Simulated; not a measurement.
# GdAs, PBE: a self-consistent calculation at fixed positions

Program: an electronic-structure code (development build), plane waves with its own PAW datasets. The cell is strained, with displaced atoms. It was generated, and needn't be a real material.

## Input

Lengths are in Å, energies in eV and positions fractional. Keys for the starting density, mixing and convergence are left out.

```yaml
crystal:
  lattice:
    - [-0.065371, 3.031756, 3.029836]
    - [2.946534, 0.012971, 2.951494]
    - [2.971735, 2.978616, -0.01223]
  atoms:
    - { symbol: Gd, position: [0.959809, 0.031389, 0.969591] }
    - { symbol: As, position: [0.499363, 0.491464, 0.500886] }
kpoints:
  mp_grid: { grid: [5, 5, 5], shift: [0.5, 0.5, 0.0] }
magnetization:
  spin_polarized: true
scf:
  occupations: { method: fermi_dirac }
hamiltonian:
  pseudopotentials: { kind: paw }
  xc: pbe
basis:
  ecutwfc: 420
```

## Result

- Free energy: -14191.3331 eV per cell, -7095.6665 eV per atom (its zero depends on the PAW datasets)
- Energy extrapolated to zero smearing: -14191.3284 eV per cell
- Valence electrons: 33
- k-points at the start of the run: 63
- Spin: collinear
- Total spin moment of the cell: about 7.0 μB

Electrons near each atom are the smooth valence density's integral over a sphere (radii in Å: Gd 1.40, As 1.40). The spheres may overlap, only waves up to 11 Å⁻¹ are summed, and the values aren't ionic charges. The spin moments are the program's own, from other spheres that don't overlap.

| Atom | Electrons | Spin moment, μB |
|---|---|---|
| Gd 1 | 15.65 | 6.91 |
| As 2 | 14.20 | -0.06 |

Long-wave Fourier components of the smooth valence density, as the integral over the cell of the density times exp(-iG·r), in electrons:

| h k l | d, Å | Re | Im |
|---|---|---|---|
| 1 0 0 | 3.535 | 0.19 | 2.91 |
| 0 0 1 | 3.453 | 0.32 | 2.27 |
| 1 1 1 | 3.434 | 0.19 | 2.25 |
| 0 1 0 | 3.414 | 0.31 | -2.86 |
| 1 0 1 | 2.998 | 19.5 | 4.40 |
| 1 1 0 | 2.995 | 20.4 | 1.15 |
| 0 1 1 | 2.991 | 20.4 | 0.42 |
| 1 0 -1 | 2.149 | 14.9 | 0.52 |
| 2 1 1 | 2.142 | 13.9 | 3.87 |
| 1 -1 0 | 2.131 | 14.0 | 2.74 |
| 1 1 2 | 2.104 | 13.8 | 3.32 |
| 0 1 -1 | 2.096 | 13.9 | -2.21 |
| 1 2 1 | 2.085 | 14.3 | 1.12 |
| 2 1 0 | 1.834 | -1.02 | 1.34 |

This state isn't known to be the ground state.
